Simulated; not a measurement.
# F5KTl2Mo, r2SCAN: a self-consistent calculation at fixed positions

Program: an electronic-structure code (development build), plane waves with its own PAW datasets. The cell is a crystal's, with a point defect. It was generated, and needn't be a real material.

## Input

Lengths are in Å, energies in eV and positions fractional. Keys for the starting density, mixing and convergence are left out.

```yaml
crystal:
  lattice:
    - [0.025542, 4.497176, 4.547322]
    - [4.286026, 0.16598, 4.406883]
    - [4.453463, 4.524173, -0.001456]
  atoms:
    - { symbol: F, position: [0.764724, 0.228671, 0.23245] }
    - { symbol: F, position: [0.226034, 0.77296, 0.223137] }
    - { symbol: F, position: [0.225153, 0.773963, 0.78217] }
    - { symbol: F, position: [0.776403, 0.218373, 0.775253] }
    - { symbol: F, position: [0.228365, 0.231977, 0.769022] }
    - { symbol: K, position: [0.499972, 0.500482, 0.493299] }
    - { symbol: Tl, position: [0.235801, 0.254264, 0.251578] }
    - { symbol: Tl, position: [0.744135, 0.760867, 0.74974] }
    - { symbol: Mo, position: [0.001086, 0.995831, 0.99753] }
kpoints:
  mp_grid: { grid: [4, 4, 4], shift: [0.5, 0.5, 0.0] }
magnetization:
  spin_polarized: false
scf:
  occupations: { method: fermi_dirac }
  lower_state_search: "off"
hamiltonian:
  pseudopotentials: { kind: paw }
  xc: r2scan
basis:
  ecutwfc: 500
```

## Result

- Free energy: -33478.5541 eV per cell, -3719.8393 eV per atom (its zero depends on the PAW datasets)
- Energy extrapolated to zero smearing: -33478.4064 eV per cell
- Valence electrons: 84
- k-points at the start of the run: 32
- Spin: not polarised

Electrons near each atom are the smooth valence density's integral over a sphere (radii in Å: F 0.96, K 1.40, Tl 1.40, Mo 1.40). The spheres may overlap, only waves up to 11 Å⁻¹ are summed, and the values aren't ionic charges.

| Atom | Electrons |
|---|---|
| F 1 | 6.74 |
| F 2 | 6.75 |
| F 3 | 6.78 |
| F 4 | 6.75 |
| F 5 | 6.72 |
| K 6 | 7.97 |
| Tl 7 | 11.12 |
| Tl 8 | 11.11 |
| Mo 9 | 12.90 |

Long-wave Fourier components of the smooth valence density, as its integral over the cell times exp(-iG·r), in electrons:

| h k l | d, Å | Re | Im |
|---|---|---|---|
| 0 0 1 | 5.180 | 8.69 | 6.14 |
| 1 1 1 | 5.175 | 8.10 | -6.32 |
| 1 0 0 | 5.133 | 8.94 | -6.39 |
| 0 1 0 | 4.921 | 8.93 | -6.04 |
| 1 1 0 | 4.474 | 17.0 | -1.07 |
| 1 0 1 | 4.423 | 5.17 | -0.79 |
| 0 1 1 | 4.352 | 5.11 | 2.65 |
| 2 1 1 | 3.197 | 23.1 | 0.01 |
| 1 1 2 | 3.174 | 12.2 | 1.40 |
| 1 0 -1 | 3.173 | 22.9 | -1.80 |
| 0 1 -1 | 3.096 | 22.4 | -1.84 |
| 1 2 1 | 3.069 | 22.2 | -0.24 |
| 1 -1 0 | 3.035 | 11.1 | 1.32 |
| 2 1 0 | 2.726 | 1.87 | 4.96 |

This state isn't known to be the ground state.
